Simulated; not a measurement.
# V2O8Mo, PBE: a self-consistent calculation at fixed positions

Program: an electronic-structure code (development build), plane waves with its own PAW datasets. The cell matches entry 1538319 of the Crystallography Open Database, at 1.040 times its volume per atom.

## Input

Lengths are in Å, energies in eV and positions fractional. Keys for the starting density, mixing and convergence are left out.

```yaml
crystal:
  lattice:
    - [0.0, 3.667747, 0.0]
    - [9.82794, -1.833873, 0.0]
    - [0.0, 0.0, -4.184474]
  atoms:
    - { symbol: V, position: [0.1866, 0.3732, 0.0246] }
    - { symbol: V, position: [0.8134, 0.6268, 0.0246] }
    - { symbol: O, position: [0.189, 0.378, 0.4823] }
    - { symbol: O, position: [0.811, 0.622, 0.4823] }
    - { symbol: O, position: [0.0961, 0.1922, 0.9064] }
    - { symbol: O, position: [0.9039, 0.8078, 0.9064] }
    - { symbol: Mo, position: [0.0, 0.0, 0.0284] }
    - { symbol: O, position: [0.7018, 0.4036, 0.8885] }
    - { symbol: O, position: [0.2982, 0.5964, 0.8885] }
    - { symbol: O, position: [0.0, 0.0, 0.4446] }
    - { symbol: O, position: [0.5, 0.0, 0.0704] }
kpoints:
  mp_grid: { grid: [5, 2, 4], shift: [0.0, 0.5, 0.0] }
magnetization:
  spin_polarized: false
scf:
  occupations: { method: fermi_dirac }
  lower_state_search: "off"
hamiltonian:
  pseudopotentials: { kind: paw }
  xc: pbe
basis:
  ecutwfc: 420
```

## Result

- Free energy: -15319.6105 eV per cell, -1392.6919 eV per atom (its zero depends on the PAW datasets)
- Energy extrapolated to zero smearing: -15319.5858 eV per cell
- Valence electrons: 88
- k-points at the start of the run: 15
- Spin: not polarised

Electrons near each atom are the smooth valence density's integral over a sphere (radii in Å: V 1.40, O 0.95, Mo 1.40). The spheres may overlap, only waves up to 11 Å⁻¹ are summed, and the values aren't ionic charges.

| Atom | Electrons |
|---|---|
| V 1 | 12.81 |
| V 2 | 12.81 |
| O 3 | 5.44 |
| O 4 | 5.44 |
| O 5 | 5.65 |
| O 6 | 5.65 |
| Mo 7 | 13.90 |
| O 8 | 5.60 |
| O 9 | 5.60 |
| O 10 | 5.69 |
| O 11 | 5.83 |

Long-wave Fourier components of the smooth valence density, as the integral over the cell of the density times exp(-iG·r), in electrons:

| h k l | d, Å | Re | Im |
|---|---|---|---|
| 0 1 0 | 9.828 | -6.36 | 0.00 |
| 0 2 0 | 4.914 | 16.9 | 0.00 |
| 0 0 1 | 4.184 | 34.7 | 2.41 |
| 0 1 1 | 3.850 | -0.24 | -6.02 |
| 0 1 -1 | 3.850 | -0.24 | 6.02 |
| 1 0 0 | 3.606 | 24.5 | 0.00 |
| 1 -1 0 | 3.606 | 24.5 | 0.00 |
| 0 3 0 | 3.276 | 30.1 | 0.00 |
| 1 1 0 | 3.200 | -11.1 | 0.00 |
| 1 -2 0 | 3.200 | -11.1 | 0.00 |
| 0 2 1 | 3.186 | 3.64 | -6.78 |
| 0 2 -1 | 3.186 | 3.64 | 6.78 |
| 1 0 1 | 2.731 | 5.53 | -0.03 |
| 1 0 -1 | 2.731 | 5.53 | 0.03 |

This state isn't known to be the ground state.
